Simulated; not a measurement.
# AuRe3Ga4Si4, a composed functional: a self-consistent calculation at fixed positions

Program: an electronic-structure code (development build), plane waves with its own PAW datasets. The cell is a crystal's, with a point defect. It was generated, and needn't be a real material.

## Input

Lengths are in Å, energies in eV and positions fractional. Keys for the starting density, mixing and convergence are left out.

```yaml
crystal:
  lattice:
    - [6.476776, -0.000945, 0.007876]
    - [-0.000472, 3.221567, -0.003666]
    - [0.00993, -0.009244, 8.110943]
  atoms:
    - { symbol: Au, position: [0.369219, 0.718557, 0.715282] }
    - { symbol: Re, position: [0.873425, 0.747276, 0.736526] }
    - { symbol: Re, position: [0.143206, 0.234293, 0.281718] }
    - { symbol: Re, position: [0.654892, 0.231494, 0.273601] }
    - { symbol: Ga, position: [0.133969, 0.239538, 0.902337] }
    - { symbol: Ga, position: [0.64559, 0.281182, 0.947246] }
    - { symbol: Ga, position: [0.39376, 0.747158, 0.089523] }
    - { symbol: Ga, position: [0.866505, 0.702268, 0.075424] }
    - { symbol: Si, position: [0.378953, 0.766707, 0.402995] }
    - { symbol: Si, position: [0.875489, 0.780744, 0.404228] }
    - { symbol: Si, position: [0.114783, 0.295502, 0.587053] }
    - { symbol: Si, position: [0.611028, 0.301685, 0.596673] }
kpoints:
  mp_grid: { grid: [3, 6, 3], shift: [0.0, 0.5, 0.5] }
magnetization:
  spin_polarized: false
scf:
  occupations: { method: fermi_dirac, width: 0.0179 }
  lower_state_search: "off"
hamiltonian:
  pseudopotentials: { kind: paw }
  xc: { exchange: b88, correlation: pbe }
basis:
  ecutwfc: 420
```

## Result

- Free energy: -63631.9458 eV per cell, -5302.6621 eV per atom (its zero depends on the PAW datasets)
- Energy extrapolated to zero smearing: -63631.9424 eV per cell
- Valence electrons: 132
- k-points at the start of the run: 27
- Spin: not polarised

Electrons near each atom are the smooth valence density's integral over a sphere (radii in Å: Au 1.40, Re 1.40, Ga 1.40, Si 1.40). The spheres may overlap, only waves up to 11 Å⁻¹ are summed, and the values aren't ionic charges.

| Atom | Electrons |
|---|---|
| Au 1 | 18.34 |
| Re 2 | 13.86 |
| Re 3 | 13.92 |
| Re 4 | 14.01 |
| Ga 5 | 12.30 |
| Ga 6 | 12.51 |
| Ga 7 | 12.37 |
| Ga 8 | 12.55 |
| Si 9 | 4.00 |
| Si 10 | 4.03 |
| Si 11 | 3.93 |
| Si 12 | 3.85 |

Long-wave Fourier components of the smooth valence density, as its integral over the cell times exp(-iG·r), in electrons:

| h k l | d, Å | Re | Im |
|---|---|---|---|
| 0 0 1 | 8.111 | 21.8 | 2.61 |
| 1 0 0 | 6.477 | -2.37 | -0.44 |
| 1 0 1 | 5.067 | 5.24 | 5.84 |
| 1 0 -1 | 5.055 | -5.33 | 4.78 |
| 0 0 2 | 4.056 | -18.1 | -2.09 |
| 1 0 2 | 3.441 | -0.40 | 13.9 |
| 1 0 -2 | 3.433 | -1.00 | -1.00 |
| 2 0 0 | 3.238 | -8.30 | 4.41 |
| 0 1 0 | 3.222 | -5.28 | 3.28 |
| 2 0 1 | 3.010 | -17.3 | 1.44 |
| 2 0 -1 | 3.005 | 14.5 | -2.69 |
| 0 1 -1 | 2.996 | 13.2 | 2.94 |
| 0 1 1 | 2.992 | -19.6 | -4.46 |
| 1 -1 0 | 2.885 | -0.91 | 2.42 |

This state isn't known to be the ground state.
